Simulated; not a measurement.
# Pb2, HSE06: a self-consistent calculation at fixed positions

Program: an electronic-structure code (development build), plane waves with its own PAW datasets. The cell is a known structure type with other elements put in, then strained and with its atoms displaced. It was generated, and needn't be a real material.

## Input

Lengths are in Å, energies in eV and positions fractional. Keys for the starting density, mixing and convergence are left out.

```yaml
crystal:
  lattice:
    - [1.835534, 3.281484, 0.009212]
    - [-1.885569, 3.310371, -0.080847]
    - [0.143056, -0.065697, 6.074522]
  atoms:
    - { symbol: Pb, position: [0.320869, 0.33004, 0.252883] }
    - { symbol: Pb, position: [0.70883, 0.620603, 0.742304] }
kpoints:
  mp_grid: { grid: [4, 4, 2], shift: [0, 0, 0] }
magnetization:
  spin_polarized: false
scf:
  occupations: { method: fermi_dirac }
hamiltonian:
  pseudopotentials: { kind: paw }
  xc: hse06
basis:
  ecutwfc: 420
```

## Result

The hybrid ran on the mesh above. Its free energy and density were then corrected to a 6×6×3 mesh, by adding the change that a PBE run showed between the two meshes.

- Free energy: -23819.7907 eV per cell, -11909.8954 eV per atom (its zero depends on the PAW datasets)
- Valence electrons: 28
- k-points at the start of the run: 20
- Spin: not polarised

Electrons near each atom are the smooth valence density's integral over a sphere (radii in Å: Pb 1.40). The spheres may overlap, only waves up to 11 Å⁻¹ are summed, and the values aren't ionic charges.

| Atom | Electrons |
|---|---|
| Pb 1 | 11.86 |
| Pb 2 | 11.86 |

Long-wave Fourier components of the smooth valence density, as its integral over the cell times exp(-iG·r), in electrons:

| h k l | d, Å | Re | Im |
|---|---|---|---|
| 0 0 1 | 6.068 | -0.78 | -0.01 |
| 1 1 0 | 3.295 | -8.66 | -0.54 |
| 0 1 0 | 3.258 | -9.77 | -1.53 |
| 1 0 0 | 3.218 | -5.48 | 0.51 |
| 0 0 2 | 3.034 | -14.9 | -0.45 |
| 0 1 -1 | 2.935 | 11.7 | 1.64 |
| 1 1 -1 | 2.922 | -12.0 | -0.56 |
| 1 0 1 | 2.880 | -13.2 | 1.03 |
| 1 1 1 | 2.870 | 12.2 | 0.94 |
| 0 1 1 | 2.810 | -10.5 | -1.81 |
| 1 0 -1 | 2.807 | 13.1 | -1.42 |
| 0 1 -2 | 2.280 | 5.89 | 0.74 |
| 1 1 -2 | 2.256 | 6.12 | 0.19 |
| 1 0 2 | 2.242 | 4.21 | -0.27 |

This state isn't known to be the ground state.
